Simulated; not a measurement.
# Na15F16, PBE: a self-consistent calculation at fixed positions

Program: an electronic-structure code (development build), plane waves with its own PAW datasets. The cell is a crystal's, with a point defect. It was generated, and needn't be a real material.

## Input

Lengths are in Å, energies in eV and positions fractional. Keys for the starting density, mixing and convergence are left out.

```yaml
crystal:
  lattice:
    - [-4.63393603, 4.63393603, 4.63393603]
    - [4.63393603, -4.63393603, 4.63393603]
    - [4.63393603, 4.63393603, -4.63393603]
  atoms:
    - { symbol: Na, position: [0.0, 0.25, 0.75] }
    - { symbol: Na, position: [0.0, 0.5, 0.5] }
    - { symbol: Na, position: [0.0, 0.75, 0.25] }
    - { symbol: Na, position: [0.25, 0.0, 0.75] }
    - { symbol: Na, position: [0.25, 0.25, 0.5] }
    - { symbol: Na, position: [0.25, 0.5, 0.25] }
    - { symbol: Na, position: [0.25, 0.75, 0.0] }
    - { symbol: Na, position: [0.5, 0.0, 0.5] }
    - { symbol: Na, position: [0.5, 0.25, 0.25] }
    - { symbol: Na, position: [0.5, 0.5, 0.0] }
    - { symbol: Na, position: [0.5, 0.75, 0.75] }
    - { symbol: Na, position: [0.75, 0.0, 0.25] }
    - { symbol: Na, position: [0.75, 0.25, 0.0] }
    - { symbol: Na, position: [0.75, 0.5, 0.75] }
    - { symbol: Na, position: [0.75, 0.75, 0.5] }
    - { symbol: F, position: [0.5, 0.5, 0.5] }
    - { symbol: F, position: [0.5, 0.75, 0.25] }
    - { symbol: F, position: [0.5, 0.0, 0.0] }
    - { symbol: F, position: [0.5, 0.25, 0.75] }
    - { symbol: F, position: [0.75, 0.5, 0.25] }
    - { symbol: F, position: [0.736198726, 0.736198726, 0.0], spin: 0.1667 }
    - { symbol: F, position: [0.736198726, 0.0, 0.736198726], spin: 0.1667 }
    - { symbol: F, position: [0.75, 0.25, 0.5] }
    - { symbol: F, position: [0.0, 0.5, 0.0] }
    - { symbol: F, position: [0.0, 0.736198726, 0.736198726], spin: 0.1667 }
    - { symbol: F, position: [0.0, 0.0, 0.5] }
    - { symbol: F, position: [0.0, 0.263801274, 0.263801274], spin: 0.1667 }
    - { symbol: F, position: [0.25, 0.5, 0.75] }
    - { symbol: F, position: [0.25, 0.75, 0.5] }
    - { symbol: F, position: [0.263801274, 0.0, 0.263801274], spin: 0.1667 }
    - { symbol: F, position: [0.263801274, 0.263801274, 0.0], spin: 0.1667 }
kpoints:
  mp_grid: { grid: [3, 3, 3], shift: [0.0, 0.0, 0.0] }
magnetization:
  spin_polarized: true
scf:
  occupations: { method: fermi_dirac }
hamiltonian:
  pseudopotentials: { kind: paw }
  xc: pbe
basis:
  ecutwfc: 420
```

## Result

- Free energy: -35266.5094 eV per cell, -1137.6293 eV per atom (its zero depends on the PAW datasets)
- Energy extrapolated to zero smearing: -35266.2993 eV per cell
- Valence electrons: 247
- k-points at the start of the run: 4
- Spin: collinear, with every site's spin moment under 0.01 μB

Electrons near each atom are the smooth valence density's integral over a sphere (radii in Å: Na 1.40, F 0.96). The spheres may overlap, only waves up to 11 Å⁻¹ are summed, and the values aren't ionic charges.

| Atom | Electrons |
|---|---|
| Na 1 | 8.44 |
| Na 2 | 8.55 |
| Na 3 | 8.44 |
| Na 4 | 8.44 |
| Na 5 | 8.44 |
| Na 6 | 8.44 |
| Na 7 | 8.44 |
| Na 8 | 8.55 |
| Na 9 | 8.44 |
| Na 10 | 8.55 |
| Na 11 | 8.44 |
| Na 12 | 8.44 |
| Na 13 | 8.44 |
| Na 14 | 8.44 |
| Na 15 | 8.44 |
| F 16 | 6.72 |
| F 17 | 6.71 |
| F 18 | 6.72 |
| F 19 | 6.71 |
| F 20 | 6.71 |
| F 21 | 6.68 |
| F 22 | 6.68 |
| F 23 | 6.71 |
| F 24 | 6.72 |
| F 25 | 6.68 |
| F 26 | 6.72 |
| F 27 | 6.68 |
| F 28 | 6.71 |
| F 29 | 6.71 |
| F 30 | 6.68 |
| F 31 | 6.68 |

Long-wave Fourier components of the smooth valence density, as its integral over the cell times exp(-iG·r), in electrons:

| h k l | d, Å | Re | Im |
|---|---|---|---|
| 0 0 1 | 6.553 | -10.5 | 0.00 |
| 0 1 0 | 6.553 | -10.5 | 0.00 |
| 0 1 -1 | 6.553 | -10.5 | 0.00 |
| 1 0 0 | 6.553 | -10.5 | 0.00 |
| 1 0 -1 | 6.553 | -10.5 | 0.00 |
| 1 -1 0 | 6.553 | -10.5 | 0.00 |
| 1 1 -1 | 4.634 | -7.39 | 0.00 |
| 1 -1 1 | 4.634 | -7.39 | 0.00 |
| 1 -1 -1 | 4.634 | -7.39 | 0.00 |
| 2 -1 -1 | 3.784 | -9.13 | 0.00 |
| 0 1 1 | 3.784 | -9.13 | 0.00 |
| 0 1 -2 | 3.784 | -9.13 | 0.00 |
| 0 2 -1 | 3.784 | -9.13 | 0.00 |
| 1 0 1 | 3.784 | -9.13 | 0.00 |

This state isn't known to be the ground state.
